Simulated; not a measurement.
# Rb2F8Au2, a composed functional: a self-consistent calculation at fixed positions

Program: an electronic-structure code (development build), plane waves with its own PAW datasets. The cell is strained, with displaced atoms. It was generated, and needn't be a real material.

## Input

Lengths are in Å, energies in eV and positions fractional. Keys for the starting density, mixing and convergence are left out.

```yaml
crystal:
  lattice:
    - [0.011463, 6.304819, -0.021005]
    - [6.32673, 0.011463, -0.015665]
    - [3.184115, 3.17828, -6.055619]
  atoms:
    - { symbol: Rb, position: [0.257919, 0.224204, 0.465655] }
    - { symbol: Rb, position: [0.780468, 0.727822, 0.484386] }
    - { symbol: F, position: [0.778151, 0.313268, 0.742151] }
    - { symbol: F, position: [0.259697, 0.433995, 0.806781] }
    - { symbol: F, position: [0.453618, 0.025696, 0.74258] }
    - { symbol: F, position: [0.955447, 0.765061, 0.756359] }
    - { symbol: F, position: [0.716648, 0.546539, 0.244102] }
    - { symbol: F, position: [0.24909, 0.687269, 0.279184] }
    - { symbol: F, position: [0.096995, 0.249906, 0.200792] }
    - { symbol: F, position: [0.531144, 0.040633, 0.247323] }
    - { symbol: Au, position: [0.48457, 0.000944, 0.996708] }
    - { symbol: Au, position: [0.029981, 0.509796, 0.983703] }
kpoints:
  mp_grid: { grid: [3, 3, 3], shift: [0.0, 0.5, 0.0] }
magnetization:
  spin_polarized: false
scf:
  occupations: { method: fermi_dirac, width: 0.0961 }
  lower_state_search: "off"
hamiltonian:
  pseudopotentials: { kind: paw }
  xc: { exchange: { slater: 0.83, pbe: 0.17 }, correlation: pbesol }
basis:
  ecutwfc: 420
```

## Result

- Free energy: -38337.2289 eV per cell, -3194.7691 eV per atom (its zero depends on the PAW datasets)
- Energy extrapolated to zero smearing: -38337.2242 eV per cell
- Valence electrons: 112
- k-points at the start of the run: 14
- Spin: not polarised

Electrons near each atom are the smooth valence density's integral over a sphere (radii in Å: Rb 1.40, F 0.96, Au 1.40). The spheres may overlap, only waves up to 11 Å⁻¹ are summed, and the values aren't ionic charges.

| Atom | Electrons |
|---|---|
| Rb 1 | 7.48 |
| Rb 2 | 7.46 |
| F 3 | 6.55 |
| F 4 | 6.80 |
| F 5 | 6.62 |
| F 6 | 6.60 |
| F 7 | 6.57 |
| F 8 | 6.57 |
| F 9 | 6.63 |
| F 10 | 6.57 |
| Au 11 | 17.64 |
| Au 12 | 18.33 |

Long-wave Fourier components of the smooth valence density, as its integral over the cell times exp(-iG·r), in electrons:

| h k l | d, Å | Re | Im |
|---|---|---|---|
| 0 0 1 | 6.037 | 21.7 | -0.32 |
| 0 1 1 | 5.615 | 0.20 | -2.68 |
| 1 0 1 | 5.604 | -2.50 | -1.90 |
| 0 1 0 | 5.593 | -3.76 | -2.58 |
| 1 0 0 | 5.574 | -0.87 | -7.33 |
| 1 1 1 | 4.474 | -34.0 | 2.88 |
| 1 -1 0 | 4.458 | -29.7 | -5.74 |
| 1 1 2 | 3.609 | -37.0 | -2.66 |
| 1 -1 1 | 3.588 | -26.8 | 1.34 |
| 1 -1 -1 | 3.584 | -37.2 | 9.95 |
| 1 1 0 | 3.580 | -43.5 | 3.15 |
| 0 1 2 | 3.404 | -1.49 | -3.34 |
| 1 0 2 | 3.403 | 8.70 | -2.98 |
| 0 1 -1 | 3.388 | -3.64 | -2.47 |

This state isn't known to be the ground state.
